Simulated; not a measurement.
# PCo, r2SCAN: a self-consistent calculation at fixed positions

Program: an electronic-structure code (development build), plane waves with its own PAW datasets. The system is an isolated atom, molecule or cluster in a periodic box.

## Input

Lengths are in Å, energies in eV and positions fractional. Keys for the starting density, mixing and convergence are left out.

```yaml
crystal:
  lattice:
    - [9.47973, 0.0, 0.0]
    - [0.0, 12.657661, 0.0]
    - [0.0, 0.0, 11.663294]
  atoms:
    - { symbol: P, position: [0.520175, 0.618131, 0.575878] }
    - { symbol: Co, position: [0.549462, 0.800906, 0.597278] }
kpoints:
  mp_grid: { grid: [1, 1, 1], shift: [0.0, 0.0, 0.0] }
magnetization:
  spin_polarized: false
scf:
  occupations: { method: fermi_dirac }
  lower_state_search: "off"
hamiltonian:
  pseudopotentials: { kind: paw }
  xc: r2scan
basis:
  ecutwfc: 500
```

## Result

- Free energy: -5882.8199 eV per cell, -2941.4099 eV per atom (its zero depends on the PAW datasets)
- Energy extrapolated to zero smearing: -5882.7100 eV per cell
- Valence electrons: 22
- k-points at the start of the run: 1
- Spin: not polarised

Electrons near each atom are the smooth valence density's integral over a sphere (radii in Å: P 1.39, Co 1.39). The spheres may overlap, only waves up to 11 Å⁻¹ are summed, and the values aren't ionic charges.

| Atom | Electrons |
|---|---|
| P 1 | 3.90 |
| Co 2 | 15.97 |

Long-wave Fourier components of the smooth valence density, as its integral over the cell times exp(-iG·r), in electrons:

| h k l | d, Å | Re | Im |
|---|---|---|---|
| 0 1 0 | 12.658 | 1.52 | 19.0 |
| 0 0 1 | 11.663 | -17.7 | 11.6 |
| 1 0 0 | 9.480 | -20.0 | 5.53 |
| 0 1 1 | 8.577 | -11.4 | -14.0 |
| 0 1 -1 | 8.577 | 9.07 | -16.6 |
| 1 1 0 | 7.588 | -6.54 | -16.3 |
| 1 -1 0 | 7.588 | 3.47 | 18.5 |
| 1 0 1 | 7.356 | 13.1 | -15.0 |
| 1 0 -1 | 7.356 | 19.1 | 6.16 |
| 1 1 1 | 6.360 | 13.9 | 9.10 |
| 1 1 -1 | 6.360 | -3.51 | 17.2 |
| 1 -1 1 | 6.360 | -12.8 | -13.4 |
| 1 -1 -1 | 6.360 | 7.15 | -16.3 |
| 0 2 0 | 6.329 | -12.5 | 5.20 |

This state isn't known to be the ground state.
